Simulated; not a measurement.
# O6Li6Te, PBE: a self-consistent calculation at fixed positions

Program: an electronic-structure code (development build), plane waves with its own PAW datasets. The cell is strained, with displaced atoms. It was generated, and needn't be a real material.

## Input

Lengths are in Å, energies in eV and positions fractional. Keys for the starting density, mixing and convergence are left out.

```yaml
crystal:
  lattice:
    - [3.807043, 2.228784, 2.196938]
    - [-3.875141, 2.204008, 2.337499]
    - [-0.055506, -4.491313, 2.324852]
  atoms:
    - { symbol: O, position: [0.927065, 0.24543, 0.302579] }
    - { symbol: O, position: [0.318217, 0.958703, 0.230109] }
    - { symbol: O, position: [0.263346, 0.344497, 0.939353] }
    - { symbol: O, position: [0.027717, 0.755466, 0.674937] }
    - { symbol: O, position: [0.681053, 0.101408, 0.796178] }
    - { symbol: O, position: [0.798775, 0.729387, 0.087947] }
    - { symbol: Li, position: [0.5746, 0.25716, 0.104294] }
    - { symbol: Li, position: [0.089311, 0.589349, 0.305253] }
    - { symbol: Li, position: [0.269255, 0.058102, 0.552208] }
    - { symbol: Li, position: [0.386407, 0.712972, 0.89392] }
    - { symbol: Li, position: [0.911765, 0.389422, 0.688713] }
    - { symbol: Li, position: [0.716652, 0.927082, 0.421691] }
    - { symbol: Te, position: [0.993357, 0.006347, 0.001625] }
kpoints:
  mp_grid: { grid: [4, 4, 4], shift: [0.0, 0.0, 0.5] }
magnetization:
  spin_polarized: false
scf:
  occupations: { method: fermi_dirac }
  lower_state_search: "off"
hamiltonian:
  pseudopotentials: { kind: paw }
  xc: pbe
basis:
  ecutwfc: 420
```

## Result

- Free energy: -11619.0300 eV per cell, -893.7715 eV per atom (its zero depends on the PAW datasets)
- Energy extrapolated to zero smearing: -11619.0300 eV per cell
- Valence electrons: 70
- k-points at the start of the run: 32
- Spin: not polarised

Electrons near each atom are the smooth valence density's integral over a sphere (radii in Å: O 0.95, Li 1.40, Te 1.40). The spheres may overlap, only waves up to 11 Å⁻¹ are summed, and the values aren't ionic charges.

| Atom | Electrons |
|---|---|
| O 1 | 5.87 |
| O 2 | 5.88 |
| O 3 | 5.73 |
| O 4 | 5.79 |
| O 5 | 5.85 |
| O 6 | 5.97 |
| Li 7 | 4.66 |
| Li 8 | 4.03 |
| Li 9 | 4.08 |
| Li 10 | 3.70 |
| Li 11 | 4.06 |
| Li 12 | 3.70 |
| Te 13 | 16.09 |

Long-wave Fourier components of the smooth valence density, as its integral over the cell times exp(-iG·r), in electrons:

| h k l | d, Å | Re | Im |
|---|---|---|---|
| 0 0 1 | 4.835 | 18.0 | -1.85 |
| 0 1 0 | 4.828 | 18.5 | -1.66 |
| 1 0 0 | 4.692 | 18.5 | 1.23 |
| 1 0 -1 | 3.874 | 4.23 | 0.69 |
| 0 1 -1 | 3.854 | 6.91 | 0.68 |
| 1 -1 0 | 3.839 | 4.22 | -0.49 |
| 0 1 1 | 3.100 | 4.87 | -3.24 |
| 1 -1 -1 | 3.051 | 15.5 | 2.67 |
| 1 1 0 | 3.031 | 3.22 | 4.43 |
| 1 0 1 | 3.018 | 2.04 | -0.47 |
| 1 1 -1 | 2.992 | 16.4 | 1.90 |
| 1 -1 1 | 2.964 | 14.5 | 1.42 |
| 0 0 2 | 2.418 | 0.28 | -0.27 |
| 0 2 0 | 2.414 | -0.81 | 0.05 |

This state isn't known to be the ground state.
